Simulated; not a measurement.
# Sc3SnBF3KGe, a composed functional: a self-consistent calculation at fixed positions

Program: an electronic-structure code (development build), plane waves with its own PAW datasets. The cell is a stack of two films. It was generated, and needn't be a real material.

## Input

Lengths are in Å, energies in eV and positions fractional. Keys for the starting density, mixing and convergence are left out.

```yaml
crystal:
  lattice:
    - [4.239524, -0.094904, 0.093436]
    - [-0.094904, 4.594999, -0.041368]
    - [0.201237, -0.089095, 9.881035]
  atoms:
    - { symbol: Sc, position: [0.927871, 0.803024, 0.384879] }
    - { symbol: Sc, position: [0.393403, 0.784269, 0.127823] }
    - { symbol: Sc, position: [0.88648, 0.260164, 0.15883] }
    - { symbol: Sn, position: [0.369978, 0.205355, 0.375452] }
    - { symbol: B, position: [0.903781, 0.774502, 0.138543] }
    - { symbol: F, position: [0.633303, 0.147488, 0.874968] }
    - { symbol: F, position: [0.594326, 0.565823, 0.65047] }
    - { symbol: F, position: [0.114899, 0.613699, 0.859732] }
    - { symbol: K, position: [0.149316, 0.056125, 0.652034] }
    - { symbol: Ge, position: [0.642527, 0.577545, 0.856316] }
kpoints:
  mp_grid: { grid: [4, 4, 2], shift: [0.5, 0.0, 0.0] }
magnetization:
  spin_polarized: false
scf:
  occupations: { method: gaussian, width: 0.0195 }
  lower_state_search: "off"
hamiltonian:
  pseudopotentials: { kind: paw }
  xc: { exchange: r2scan, correlation: pbe }
basis:
  ecutwfc: 500
```

## Result

- Free energy: -20891.7888 eV per cell, -2089.1789 eV per atom (its zero depends on the PAW datasets)
- Energy extrapolated to zero smearing: -20891.7883 eV per cell
- Valence electrons: 94
- k-points at the start of the run: 16
- Spin: not polarised

Electrons near each atom are the smooth valence density's integral over a sphere (radii in Å: Sc 1.40, Sn 1.40, B 1.15, F 0.96, K 1.40, Ge 1.40). The spheres may overlap, only waves up to 11 Å⁻¹ are summed, and the values aren't ionic charges.

| Atom | Electrons |
|---|---|
| Sc 1 | 9.54 |
| Sc 2 | 9.81 |
| Sc 3 | 9.64 |
| Sn 4 | 12.49 |
| B 5 | 3.03 |
| F 6 | 6.72 |
| F 7 | 6.70 |
| F 8 | 6.74 |
| K 9 | 7.88 |
| Ge 10 | 12.84 |

Long-wave Fourier components of the smooth valence density, as its integral over the cell times exp(-iG·r), in electrons:

| h k l | d, Å | Re | Im |
|---|---|---|---|
| 0 0 1 | 9.873 | 6.13 | -1.52 |
| 0 0 2 | 4.937 | -11.6 | 12.6 |
| 0 1 0 | 4.591 | -3.26 | 4.35 |
| 1 0 0 | 4.234 | -6.28 | 4.89 |
| 0 1 -1 | 4.190 | -3.99 | 19.7 |
| 0 1 1 | 4.137 | -14.7 | -6.87 |
| 1 0 1 | 3.952 | -9.93 | 2.27 |
| 1 0 -1 | 3.834 | 3.35 | 17.1 |
| 0 1 -2 | 3.390 | 1.88 | 6.96 |
| 0 1 2 | 3.334 | 4.32 | -4.74 |
| 0 0 3 | 3.291 | -10.9 | -3.97 |
| 1 0 2 | 3.282 | -5.29 | -7.16 |
| 1 -1 0 | 3.181 | 8.39 | -12.6 |
| 1 0 -2 | 3.149 | 4.26 | 2.76 |

This state isn't known to be the ground state.
